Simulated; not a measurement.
# Pb2N2Ca6, PBE: a self-consistent calculation at fixed positions

Program: an electronic-structure code (development build), plane waves with its own PAW datasets. The cell is disordered. It was generated, and needn't be a real material.

## Input

Lengths are in Å, energies in eV and positions fractional. Keys for the starting density, mixing and convergence are left out.

```yaml
crystal:
  lattice:
    - [6.591801, 0.419131, 1.706494]
    - [-1.28874, 5.881293, -0.614936]
    - [-0.561537, -0.147863, 6.462774]
  atoms:
    - { symbol: Pb, position: [0.29668, 0.930219, 0.525923] }
    - { symbol: Pb, position: [0.272282, 0.327068, 0.328396] }
    - { symbol: "N", position: [0.589549, 0.763095, 0.540423] }
    - { symbol: "N", position: [0.959358, 0.262483, 0.849356] }
    - { symbol: Ca, position: [0.588329, 0.703584, 0.139506] }
    - { symbol: Ca, position: [0.070563, 0.839024, 0.145637] }
    - { symbol: Ca, position: [0.303752, 0.528814, 0.778945] }
    - { symbol: Ca, position: [0.818985, 0.15108, 0.494586] }
    - { symbol: Ca, position: [0.886873, 0.66846, 0.696944] }
    - { symbol: Ca, position: [0.488131, 0.118748, 0.918481] }
kpoints:
  mp_grid: { grid: [3, 3, 3], shift: [0.0, 0.0, 0.5] }
magnetization:
  spin_polarized: false
scf:
  occupations: { method: fermi_dirac }
  lower_state_search: "off"
hamiltonian:
  pseudopotentials: { kind: paw }
  xc: pbe
basis:
  ecutwfc: 420
```

## Result

- Free energy: -35479.1360 eV per cell, -3547.9136 eV per atom (its zero depends on the PAW datasets)
- Energy extrapolated to zero smearing: -35479.0233 eV per cell
- Valence electrons: 98
- k-points at the start of the run: 14
- Spin: not polarised

Electrons near each atom are the smooth valence density's integral over a sphere (radii in Å: Pb 1.40, N 1.02, Ca 1.40). The spheres may overlap, only waves up to 11 Å⁻¹ are summed, and the values aren't ionic charges.

| Atom | Electrons |
|---|---|
| Pb 1 | 12.20 |
| Pb 2 | 12.19 |
| N 3 | 4.55 |
| N 4 | 4.37 |
| Ca 5 | 8.53 |
| Ca 6 | 8.52 |
| Ca 7 | 8.56 |
| Ca 8 | 8.48 |
| Ca 9 | 8.49 |
| Ca 10 | 8.50 |

Long-wave Fourier components of the smooth valence density, as its integral over the cell times exp(-iG·r), in electrons:

| h k l | d, Å | Re | Im |
|---|---|---|---|
| 1 0 0 | 6.646 | -5.43 | -14.6 |
| 0 0 1 | 6.381 | -11.0 | 3.43 |
| 0 1 0 | 5.944 | 5.83 | 5.79 |
| 1 0 1 | 4.989 | -8.15 | 6.04 |
| 1 -1 0 | 4.823 | 3.92 | 2.59 |
| 0 1 -1 | 4.531 | -5.06 | 5.09 |
| 1 0 -1 | 4.294 | 3.74 | 1.45 |
| 1 -1 1 | 4.213 | 2.50 | -18.6 |
| 0 1 1 | 4.187 | -7.00 | -2.69 |
| 1 1 0 | 4.120 | -5.84 | -0.55 |
| 1 -1 -1 | 3.564 | 1.62 | 9.35 |
| 1 1 1 | 3.522 | -2.55 | 5.68 |
| 1 1 -1 | 3.403 | 0.63 | 8.89 |
| 2 0 0 | 3.323 | -5.30 | 10.5 |

This state isn't known to be the ground state.
